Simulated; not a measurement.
# Ge6Sm8, r2SCAN: a self-consistent calculation at fixed positions

Program: an electronic-structure code (development build), plane waves with its own PAW datasets. The cell is a known structure type with other elements put in, then strained and with its atoms displaced. It was generated, and needn't be a real material.

## Input

Lengths are in Å, energies in eV and positions fractional. Keys for the starting density, mixing and convergence are left out.

```yaml
crystal:
  lattice:
    - [-4.371279, 4.373495, 4.352192]
    - [4.380625, -4.399058, 4.3871]
    - [4.358316, 4.386094, -4.377755]
  atoms:
    - { symbol: Ge, position: [0.269433, 0.630371, 0.379014] }
    - { symbol: Ge, position: [0.369038, 0.242071, 0.622363] }
    - { symbol: Ge, position: [0.740632, 0.867253, 0.151497] }
    - { symbol: Ge, position: [0.10148, 0.73172, 0.843875] }
    - { symbol: Ge, position: [0.659186, 0.410562, 0.30257] }
    - { symbol: Ge, position: [0.865736, 0.123609, 0.747935] }
    - { symbol: Sm, position: [0.173821, 0.145719, 0.167052] }
    - { symbol: Sm, position: [0.872728, 0.50758, 0.014732] }
    - { symbol: Sm, position: [0.493964, 0.986792, 0.360403] }
    - { symbol: Sm, position: [0.988986, 0.842766, 0.4639] }
    - { symbol: Sm, position: [0.335946, 0.495113, 0.009933] }
    - { symbol: Sm, position: [0.632558, 0.665721, 0.660853] }
    - { symbol: Sm, position: [0.998347, 0.358031, 0.47898] }
    - { symbol: Sm, position: [0.509078, 0.001789, 0.852535] }
kpoints:
  mp_grid: { grid: [3, 3, 3], shift: [0.5, 0.5, 0.5] }
magnetization:
  spin_polarized: false
scf:
  occupations: { method: fermi_dirac }
hamiltonian:
  pseudopotentials: { kind: paw }
  xc: r2scan
basis:
  ecutwfc: 500
```

## Result

- Free energy: -91852.3209 eV per cell, -6560.8801 eV per atom (its zero depends on the PAW datasets)
- Energy extrapolated to zero smearing: -91851.7190 eV per cell
- Valence electrons: 212
- k-points at the start of the run: 14
- Spin: not polarised

Electrons near each atom are the smooth valence density's integral over a sphere (radii in Å: Ge 1.40, Sm 1.40). The spheres may overlap, only waves up to 11 Å⁻¹ are summed, and the values aren't ionic charges.

| Atom | Electrons |
|---|---|
| Ge 1 | 13.32 |
| Ge 2 | 13.13 |
| Ge 3 | 13.21 |
| Ge 4 | 13.08 |
| Ge 5 | 13.15 |
| Ge 6 | 13.12 |
| Sm 7 | 13.76 |
| Sm 8 | 13.78 |
| Sm 9 | 13.81 |
| Sm 10 | 13.88 |
| Sm 11 | 13.76 |
| Sm 12 | 13.83 |
| Sm 13 | 13.80 |
| Sm 14 | 13.77 |

Long-wave Fourier components of the smooth valence density, as its integral over the cell times exp(-iG·r), in electrons:

| h k l | d, Å | Re | Im |
|---|---|---|---|
| 0 1 -1 | 6.205 | -3.12 | -2.05 |
| 1 -1 0 | 6.196 | -2.10 | 3.03 |
| 0 1 0 | 6.186 | -2.33 | 5.92 |
| 0 0 1 | 6.178 | -8.90 | -5.78 |
| 1 0 -1 | 6.173 | 3.51 | 1.56 |
| 1 0 0 | 6.169 | 0.46 | 0.85 |
| 1 -1 1 | 4.380 | -2.75 | -1.93 |
| 1 1 -1 | 4.370 | 1.41 | 2.31 |
| 1 -1 -1 | 4.369 | 0.77 | 6.22 |
| 1 -2 1 | 3.585 | -1.08 | -15.3 |
| 0 2 -1 | 3.580 | -0.46 | 10.7 |
| 1 -2 0 | 3.579 | -0.15 | 9.66 |
| 0 1 -2 | 3.575 | -10.3 | 4.58 |
| 1 1 -2 | 3.572 | 3.40 | -15.0 |

This state isn't known to be the ground state.
